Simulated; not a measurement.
# SrGaHSi, r2SCAN with spin-orbit coupling: a self-consistent calculation at fixed positions

Program: an electronic-structure code (development build), plane waves with its own PAW datasets. The cell is strained, with displaced atoms. It was generated, and needn't be a real material.

## Input

Lengths are in Å, energies in eV and positions fractional. Keys for the starting density, mixing and convergence are left out.

```yaml
crystal:
  lattice:
    - [2.046401, 3.506041, 0.004256]
    - [-2.047381, 3.506607, 0.005176]
    - [-0.001099, 0.006504, 4.819147]
  atoms:
    - { symbol: Sr, position: [0.000903, 0.982879, 0.993778] }
    - { symbol: Ga, position: [0.678609, 0.646439, 0.56448] }
    - { symbol: H, position: [0.649987, 0.652895, 0.916667] }
    - { symbol: Si, position: [0.336936, 0.344001, 0.435212] }
kpoints:
  mp_grid: { grid: [5, 5, 4], shift: [0.5, 0.5, 0.0] }
magnetization:
  noncollinear: true
  spin_orbit: true
scf:
  occupations: { method: gaussian, width: 0.0177 }
hamiltonian:
  pseudopotentials: { kind: paw_fr }
  xc: r2scan
basis:
  ecutwfc: 500
```

## Result

- Free energy: -7995.2362 eV per cell, -1998.8091 eV per atom (its zero depends on the PAW datasets)
- Energy extrapolated to zero smearing: -7995.2362 eV per cell
- Valence electrons: 28
- k-points at the start of the run: 51
- Spin: spinor wavefunctions, with every site's spin moment under 0.01 μB

Electrons near each atom are the smooth valence density's integral over a sphere (radii in Å: Sr 1.40, Ga 1.40, H 0.66, Si 1.40). The spheres may overlap, only waves up to 11 Å⁻¹ are summed, and the values aren't ionic charges.

| Atom | Electrons |
|---|---|
| Sr 1 | 8.12 |
| Ga 2 | 12.38 |
| H 3 | 0.71 |
| Si 4 | 3.45 |

Long-wave Fourier components of the smooth valence density, as the integral over the cell of the density times exp(-iG·r), in electrons:

| h k l | d, Å | Re | Im |
|---|---|---|---|
| 0 0 1 | 4.819 | -4.70 | 4.06 |
| 0 1 0 | 3.536 | -1.94 | 7.70 |
| 1 0 0 | 3.535 | -0.17 | 8.06 |
| 1 1 0 | 3.506 | -0.03 | -7.44 |
| 0 1 1 | 2.853 | 5.95 | -6.71 |
| 1 0 1 | 2.852 | 4.17 | -7.46 |
| 1 0 -1 | 2.849 | 11.7 | -4.79 |
| 0 1 -1 | 2.849 | 12.8 | -2.88 |
| 1 1 1 | 2.839 | 11.9 | 4.97 |
| 1 1 -1 | 2.832 | 4.34 | 7.67 |
| 0 0 2 | 2.410 | 9.45 | -4.71 |
| 1 -1 0 | 2.047 | 9.84 | -1.67 |
| 1 2 0 | 2.030 | 9.71 | 1.87 |
| 2 1 0 | 2.030 | 9.84 | 0.21 |

This state isn't known to be the ground state.
